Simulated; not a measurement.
# Co3B2Ce, r2SCAN +U: a self-consistent calculation at fixed positions

Program: an electronic-structure code (development build), plane waves with its own PAW datasets. The cell matches entry 1510931 of the Crystallography Open Database, at 1.000 times its volume per atom.

## Input

Lengths are in Å, energies in eV and positions fractional. Keys for the starting density, mixing and convergence are left out.

```yaml
crystal:
  lattice:
    - [5.061, 0.0, 0.0]
    - [-2.5305, 4.38295, 0.0]
    - [0.0, 0.0, 3.038]
  atoms:
    - { symbol: Co, position: [0.5, 0.0, 0.5], spin: 3.0 }
    - { symbol: Co, position: [0.5, 0.5, 0.5], spin: -3.0 }
    - { symbol: Co, position: [0.0, 0.5, 0.5], spin: 3.0 }
    - { symbol: B, position: [0.3333, 0.6667, 0.0] }
    - { symbol: B, position: [0.6666, 0.3333, 0.0] }
    - { symbol: Ce, position: [0.0, 0.0, 0.0], spin: -1.0 }
kpoints:
  mp_grid: { grid: [4, 4, 6], shift: [0.0, 0.0, 0.0] }
magnetization:
  spin_polarized: true
scf:
  occupations: { method: fermi_dirac }
hamiltonian:
  pseudopotentials: { kind: paw }
  xc: r2scan
  hubbard:
    projectors: all-electron-ortho-atomic
    sites:
      - { species: Ce, l: f, u_eff: 5.26 }
      - { species: Co, l: d, u_eff: 5.07 }
basis:
  ecutwfc: 500
```

## Result

- Free energy: -22289.6556 eV per cell, -3714.9426 eV per atom (its zero depends on the PAW datasets)
- Energy extrapolated to zero smearing: -22289.6217 eV per cell
- Valence electrons: 69
- k-points at the start of the run: 52 (the crystal's symmetry wasn't imposed)
- Spin: collinear
- Total spin moment of the cell: about 0.2 μB

Electrons near each atom are the smooth valence density's integral over a sphere (radii in Å: Co 1.39, B 1.15, Ce 1.40). The spheres may overlap, only waves up to 11 Å⁻¹ are summed, and the values aren't ionic charges. The spin moments are the program's own, from other spheres that don't overlap.

| Atom | Electrons | Spin moment, μB |
|---|---|---|
| Co 1 | 17.27 | 1.65 |
| Co 2 | 17.26 | -1.70 |
| Co 3 | 17.27 | 1.65 |
| B 4 | 2.99 | -0.04 |
| B 5 | 2.99 | -0.04 |
| Ce 6 | 9.53 | -1.11 |

Long-wave Fourier components of the smooth valence density, as its integral over the cell times exp(-iG·r), in electrons:

| h k l | d, Å | Re | Im |
|---|---|---|---|
| 1 0 0 | 4.383 | -9.24 | 0.00 |
| 1 -1 0 | 4.383 | -9.24 | 0.00 |
| 0 1 0 | 4.383 | -9.24 | 0.00 |
| 0 0 1 | 3.038 | -30.5 | 0.00 |
| 2 -1 0 | 2.530 | -6.26 | 0.00 |
| 1 1 0 | 2.530 | -6.24 | 0.00 |
| 1 -2 0 | 2.530 | -6.26 | 0.00 |
| 1 0 1 | 2.497 | 13.4 | 0.00 |
| 1 0 -1 | 2.497 | 13.4 | 0.00 |
| 1 -1 1 | 2.497 | 13.5 | 0.00 |
| 1 -1 -1 | 2.497 | 13.5 | 0.00 |
| 0 1 1 | 2.497 | 13.4 | 0.00 |
| 0 1 -1 | 2.497 | 13.4 | 0.00 |
| 2 0 0 | 2.192 | 32.5 | 0.00 |

This state isn't known to be the ground state. An open f shell has many self-consistent states, and a run often ends in a higher one.
